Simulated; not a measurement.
# CuCd2P2O8, PBE: a self-consistent calculation at fixed positions

Program: an electronic-structure code (development build), plane waves with its own PAW datasets. The cell is strained, with displaced atoms. It was generated, and needn't be a real material.

## Input

Lengths are in Å, energies in eV and positions fractional. Keys for the starting density, mixing and convergence are left out.

```yaml
crystal:
  lattice:
    - [4.885885, -0.04082, 0.01995]
    - [1.905877, 5.125756, 0.117642]
    - [0.449827, 1.881388, 6.616716]
  atoms:
    - { symbol: Cu, position: [0.996222, 0.993042, 0.012378] }
    - { symbol: Cd, position: [0.30022, 0.271848, 0.322744] }
    - { symbol: Cd, position: [0.704563, 0.718865, 0.682162] }
    - { symbol: P, position: [0.37434, 0.319921, 0.78506] }
    - { symbol: P, position: [0.624308, 0.670402, 0.210574] }
    - { symbol: O, position: [0.792007, 0.395277, 0.320002] }
    - { symbol: O, position: [0.172846, 0.619299, 0.671679] }
    - { symbol: O, position: [0.317348, 0.712422, 0.16138] }
    - { symbol: O, position: [0.690709, 0.298502, 0.827594] }
    - { symbol: O, position: [0.238298, 0.211107, 0.996397] }
    - { symbol: O, position: [0.779665, 0.784824, 0.996174] }
    - { symbol: O, position: [0.371729, 0.132522, 0.652328] }
    - { symbol: O, position: [0.620206, 0.878967, 0.355826] }
kpoints:
  mp_grid: { grid: [4, 4, 3], shift: [0.5, 0.5, 0.5] }
magnetization:
  spin_polarized: false
scf:
  occupations: { method: fermi_dirac }
  lower_state_search: "off"
hamiltonian:
  pseudopotentials: { kind: paw }
  xc: pbe
basis:
  ecutwfc: 420
```

## Result

- Free energy: -29185.6738 eV per cell, -2245.0518 eV per atom (its zero depends on the PAW datasets)
- Energy extrapolated to zero smearing: -29185.6070 eV per cell
- Valence electrons: 117
- k-points at the start of the run: 24
- Spin: not polarised

Electrons near each atom are the smooth valence density's integral over a sphere (radii in Å: Cu 1.40, Cd 1.40, P 1.39, O 0.95). The spheres may overlap, only waves up to 11 Å⁻¹ are summed, and the values aren't ionic charges.

| Atom | Electrons |
|---|---|
| Cu 1 | 19.27 |
| Cd 2 | 18.65 |
| Cd 3 | 18.74 |
| P 4 | 9.11 |
| P 5 | 9.32 |
| O 6 | 5.96 |
| O 7 | 5.81 |
| O 8 | 5.97 |
| O 9 | 5.88 |
| O 10 | 5.85 |
| O 11 | 5.81 |
| O 12 | 5.87 |
| O 13 | 5.76 |

Long-wave Fourier components of the smooth valence density, as the integral over the cell of the density times exp(-iG·r), in electrons:

| h k l | d, Å | Re | Im |
|---|---|---|---|
| 0 0 1 | 6.573 | 9.08 | -0.56 |
| 0 1 0 | 4.915 | 7.35 | 0.77 |
| 0 1 1 | 4.647 | 3.09 | -0.76 |
| 1 0 0 | 4.590 | -3.70 | 0.78 |
| 1 1 0 | 4.117 | -20.2 | 0.79 |
| 1 1 1 | 3.878 | 25.6 | -1.46 |
| 1 0 -1 | 3.834 | 37.9 | 0.21 |
| 1 0 1 | 3.696 | 3.71 | 0.67 |
| 0 1 -1 | 3.475 | 31.5 | 3.10 |
| 0 0 2 | 3.287 | -10.1 | -1.92 |
| 0 1 2 | 3.202 | 53.7 | -0.30 |
| 1 1 -1 | 3.198 | 25.9 | 2.61 |
| 1 -1 0 | 2.902 | 37.0 | -3.39 |
| 1 1 2 | 2.883 | 13.4 | -0.99 |

This state isn't known to be the ground state.
